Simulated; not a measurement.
# B6Cr2Th, a composed functional: a self-consistent calculation at fixed positions

Program: an electronic-structure code (development build), plane waves with its own PAW datasets. The cell is strained, with displaced atoms. It was generated, and needn't be a real material.

## Input

Lengths are in Å, energies in eV and positions fractional. Keys for the starting density, mixing and convergence are left out.

```yaml
crystal:
  lattice:
    - [-1.554005, 3.262497, 4.123714]
    - [3.125468, 0.001705, 0.005248]
    - [1.557564, 3.275848, -4.132892]
  atoms:
    - { symbol: B, position: [0.536021, 0.304486, 0.934067] }
    - { symbol: B, position: [0.067032, 0.303796, 0.456503] }
    - { symbol: B, position: [0.45832, 0.689009, 0.067858] }
    - { symbol: B, position: [0.929721, 0.697159, 0.531141] }
    - { symbol: Cr, position: [0.343083, 0.85273, 0.646828] }
    - { symbol: Cr, position: [0.647952, 0.15453, 0.348686] }
    - { symbol: Th, position: [0.005131, 0.006824, 0.987869] }
    - { symbol: B, position: [0.64877, 0.504852, 0.646674] }
    - { symbol: B, position: [0.36509, 0.508558, 0.35775] }
kpoints:
  mp_grid: { grid: [4, 6, 4], shift: [0.5, 0.0, 0.0] }
magnetization:
  spin_polarized: false
scf:
  occupations: { method: fermi_dirac }
  lower_state_search: "off"
hamiltonian:
  pseudopotentials: { kind: paw }
  xc:
    exchange: { pbe: { weight: 1.0, kappa: 0.996, mu: 0.2409 } }
    correlation: lda
basis:
  ecutwfc: 420
```

## Result

- Free energy: -21183.2980 eV per cell, -2353.6998 eV per atom (its zero depends on the PAW datasets)
- Energy extrapolated to zero smearing: -21183.2367 eV per cell
- Valence electrons: 58
- k-points at the start of the run: 48
- Spin: not polarised

Electrons near each atom are the smooth valence density's integral over a sphere (radii in Å: B 1.15, Cr 1.40, Th 1.40). The spheres may overlap, only waves up to 11 Å⁻¹ are summed, and the values aren't ionic charges.

| Atom | Electrons |
|---|---|
| B 1 | 3.39 |
| B 2 | 3.39 |
| B 3 | 3.43 |
| B 4 | 3.44 |
| Cr 5 | 14.31 |
| Cr 6 | 14.37 |
| Th 7 | 8.82 |
| B 8 | 3.48 |
| B 9 | 3.51 |

Long-wave Fourier components of the smooth valence density, as the integral over the cell of the density times exp(-iG·r), in electrons:

| h k l | d, Å | Re | Im |
|---|---|---|---|
| 0 0 1 | 5.134 | -9.48 | 0.25 |
| 1 0 0 | 5.120 | -9.11 | -0.56 |
| 1 0 -1 | 4.131 | -3.05 | -0.93 |
| 1 0 1 | 3.269 | 17.4 | 0.91 |
| 0 1 0 | 2.926 | 9.71 | -0.30 |
| 1 -1 -1 | 2.920 | 9.89 | 0.15 |
| 0 1 1 | 2.821 | -12.8 | 0.19 |
| 1 -1 0 | 2.819 | -12.6 | -0.90 |
| 0 0 2 | 2.567 | 0.51 | 0.41 |
| 2 0 0 | 2.560 | -0.15 | -0.35 |
| 1 0 -2 | 2.541 | 17.3 | -0.58 |
| 2 0 -1 | 2.535 | 17.3 | 0.50 |
| 0 1 -1 | 2.333 | 7.54 | -0.52 |
| 1 1 0 | 2.332 | 8.01 | -0.19 |

This state isn't known to be the ground state. Spin polarisation was switched off, and a magnetic state may lie much lower.
